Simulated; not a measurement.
# Ge2Ca4, RPBE: a self-consistent calculation at fixed positions

Program: an electronic-structure code (development build), plane waves with its own PAW datasets. The cell is a crystal's, with a point defect. It was generated, and needn't be a real material.

## Input

Lengths are in Å, energies in eV and positions fractional. Keys for the starting density, mixing and convergence are left out.

```yaml
crystal:
  lattice:
    - [2.73365, 4.695737, 0.048036]
    - [-2.853926, 4.765179, 0.078585]
    - [-0.039779, 0.095194, 7.09225]
  atoms:
    - { symbol: Ge, position: [0.33151, 0.366742, 0.287619] }
    - { symbol: Ca, position: [0.662503, 0.666237, 0.779489] }
    - { symbol: Ca, position: [0.021386, 0.989943, 0.032875] }
    - { symbol: Ca, position: [0.011633, 0.97881, 0.530236] }
    - { symbol: Ca, position: [0.339402, 0.328477, 0.7873] }
    - { symbol: Ge, position: [0.677104, 0.651838, 0.300659] }
kpoints:
  mp_grid: { grid: [4, 4, 3], shift: [0.0, 0.5, 0.5] }
magnetization:
  spin_polarized: false
scf:
  occupations: { method: fermi_dirac }
  lower_state_search: "off"
hamiltonian:
  pseudopotentials: { kind: paw }
  xc: rpbe
basis:
  ecutwfc: 420
```

## Result

- Free energy: -15885.7049 eV per cell, -2647.6175 eV per atom (its zero depends on the PAW datasets)
- Energy extrapolated to zero smearing: -15885.6308 eV per cell
- Valence electrons: 68
- k-points at the start of the run: 24
- Spin: not polarised

Electrons near each atom are the smooth valence density's integral over a sphere (radii in Å: Ge 1.40, Ca 1.40). The spheres may overlap, only waves up to 11 Å⁻¹ are summed, and the values aren't ionic charges.

| Atom | Electrons |
|---|---|
| Ge 1 | 12.54 |
| Ca 2 | 8.48 |
| Ca 3 | 8.39 |
| Ca 4 | 8.38 |
| Ca 5 | 8.47 |
| Ge 6 | 12.55 |

Long-wave Fourier components of the smooth valence density, as its integral over the cell times exp(-iG·r), in electrons:

| h k l | d, Å | Re | Im |
|---|---|---|---|
| 0 0 1 | 7.090 | -3.49 | -7.97 |
| 0 1 0 | 4.863 | -7.18 | 2.26 |
| 1 0 0 | 4.758 | -4.04 | -1.21 |
| 1 1 0 | 4.728 | -1.72 | 0.66 |
| 0 1 1 | 4.054 | 2.98 | 5.18 |
| 1 1 1 | 3.983 | 2.03 | 2.07 |
| 0 1 -1 | 3.968 | 1.87 | -8.51 |
| 1 0 1 | 3.959 | 1.14 | 1.47 |
| 1 0 -1 | 3.943 | 1.41 | -4.51 |
| 1 1 -1 | 3.886 | 0.20 | -2.08 |
| 0 0 2 | 3.545 | -17.8 | 11.3 |
| 0 1 2 | 2.896 | 24.1 | -11.4 |
| 1 1 2 | 2.873 | 21.2 | -11.3 |
| 1 0 2 | 2.849 | 20.9 | -11.6 |

This state isn't known to be the ground state.
